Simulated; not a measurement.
# Cu2S2, a composed functional: a self-consistent calculation at fixed positions

Program: an electronic-structure code (development build), plane waves with its own PAW datasets. The cell is a known structure type with other elements put in, at an estimated volume. It was generated, and needn't be a real material.

## Input

Lengths are in Å, energies in eV and positions fractional. Keys for the starting density, mixing and convergence are left out.

```yaml
crystal:
  lattice:
    - [2.78596729, 2.03590174, 0.0]
    - [2.78596729, -2.03590174, 0.0]
    - [1.02252562, 0.0, -6.01174453]
  atoms:
    - { symbol: Cu, position: [0.4968, 0.0032, 0.0], spin: 1.0 }
    - { symbol: Cu, position: [0.0032, 0.4968, 0.5], spin: 1.0 }
    - { symbol: S, position: [0.4056, 0.5714, 0.7463] }
    - { symbol: S, position: [0.5714, 0.4056, 0.2463] }
kpoints:
  mp_grid: { grid: [3, 3, 2], shift: [0, 0, 0] }
magnetization:
  spin_polarized: true
scf:
  occupations: { method: fermi_dirac }
hamiltonian:
  pseudopotentials: { kind: paw }
  xc: { exchange: pbe, correlation: pbe, exx: { coeff: 0.054 } }
basis:
  ecutwfc: 420
```

## Result

The hybrid ran on the mesh above. Its free energy and density were then corrected to a 6×6×3 mesh, by adding the change that a PBE run showed between the two meshes.

- Free energy: -15054.7958 eV per cell, -3763.6990 eV per atom (its zero depends on the PAW datasets)
- Valence electrons: 50
- k-points at the start of the run: 8
- Spin: collinear, with every site's spin moment under 0.01 μB

Electrons near each atom are the smooth valence density's integral over a sphere (radii in Å: Cu 1.40, S 1.32). The spheres may overlap, only waves up to 11 Å⁻¹ are summed, and the values aren't ionic charges.

| Atom | Electrons |
|---|---|
| Cu 1 | 18.63 |
| Cu 2 | 18.63 |
| S 3 | 5.36 |
| S 4 | 5.36 |

Long-wave Fourier components of the smooth valence density, as its integral over the cell times exp(-iG·r), in electrons:

| h k l | d, Å | Re | Im |
|---|---|---|---|
| 0 1 0 | 3.271 | -5.15 | -0.99 |
| 1 0 0 | 3.271 | -5.15 | -0.99 |
| 0 0 2 | 3.006 | 23.8 | -0.26 |
| 0 1 1 | 3.002 | 26.5 | -0.25 |
| 1 0 1 | 3.002 | -26.5 | 0.25 |
| 0 1 -1 | 2.760 | 30.1 | 0.11 |
| 1 0 -1 | 2.760 | -30.1 | -0.11 |
| 1 1 0 | 2.747 | -23.5 | 0.65 |
| 0 1 2 | 2.332 | 2.51 | -0.21 |
| 1 0 2 | 2.332 | 2.51 | -0.21 |
| 1 1 2 | 2.222 | -27.0 | -0.43 |
| 0 1 -2 | 2.111 | 1.65 | -0.45 |
| 1 0 -2 | 2.111 | 1.65 | -0.45 |
| 1 -1 0 | 2.036 | -22.2 | 0.00 |

This state isn't known to be the ground state.
